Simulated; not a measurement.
# O3CrY, a composed functional: a self-consistent calculation at fixed positions

Program: an electronic-structure code (development build), plane waves with its own PAW datasets. The cell is a known structure type with other elements put in, at an estimated volume. It was generated, and needn't be a real material.

## Input

Lengths are in Å, energies in eV and positions fractional. Keys for the starting density, mixing and convergence are left out.

```yaml
crystal:
  lattice:
    - [3.75480394, 0.0, 0.0]
    - [0.0, 3.75480394, 0.0]
    - [0.0, 0.0, 3.75480394]
  atoms:
    - { symbol: O, position: [0.5, 0.0, 0.0] }
    - { symbol: O, position: [0.0, 0.5, 0.0] }
    - { symbol: O, position: [0.0, 0.0, 0.5] }
    - { symbol: Cr, position: [0.0, 0.0, 0.0] }
    - { symbol: "Y", position: [0.5, 0.5, 0.5] }
kpoints:
  mp_grid: { grid: [5, 5, 5], shift: [0.5, 0.5, 0.5] }
magnetization:
  spin_polarized: false
scf:
  occupations: { method: gaussian, width: 0.0213 }
  lower_state_search: "off"
hamiltonian:
  pseudopotentials: { kind: paw }
  xc:
    exchange: { pbe: { weight: 1.0, kappa: 1.015, mu: 0.2691 } }
    correlation: pbe
basis:
  ecutwfc: 420
```

## Result

- Free energy: -8998.8129 eV per cell, -1799.7626 eV per atom (its zero depends on the PAW datasets)
- Energy extrapolated to zero smearing: -8998.8108 eV per cell
- Valence electrons: 43
- k-points at the start of the run: 10
- Spin: not polarised

Electrons near each atom are the smooth valence density's integral over a sphere (radii in Å: O 0.95, Cr 1.40, Y 1.40). The spheres may overlap, only waves up to 11 Å⁻¹ are summed, and the values aren't ionic charges.

| Atom | Electrons |
|---|---|
| O 1 | 5.79 |
| O 2 | 5.79 |
| O 3 | 5.79 |
| Cr 4 | 15.29 |
| Y 5 | 8.68 |

Long-wave Fourier components of the smooth valence density, as the integral over the cell of the density times exp(-iG·r), in electrons:

| h k l | d, Å | Re | Im |
|---|---|---|---|
| 0 0 1 | 3.755 | 9.16 | 0.00 |
| 0 1 0 | 3.755 | 9.16 | 0.00 |
| 1 0 0 | 3.755 | 9.16 | 0.00 |
| 0 1 1 | 2.655 | 8.92 | 0.00 |
| 0 1 -1 | 2.655 | 8.92 | 0.00 |
| 1 0 1 | 2.655 | 8.92 | 0.00 |
| 1 0 -1 | 2.655 | 8.92 | 0.00 |
| 1 1 0 | 2.655 | 8.92 | 0.00 |
| 1 -1 0 | 2.655 | 8.92 | 0.00 |
| 1 1 1 | 2.168 | -6.28 | 0.00 |
| 1 1 -1 | 2.168 | -6.28 | 0.00 |
| 1 -1 1 | 2.168 | -6.28 | 0.00 |
| 1 -1 -1 | 2.168 | -6.28 | 0.00 |
| 0 0 2 | 1.877 | 16.9 | 0.00 |

This state isn't known to be the ground state. Spin polarisation was switched off, and a magnetic state may lie much lower.
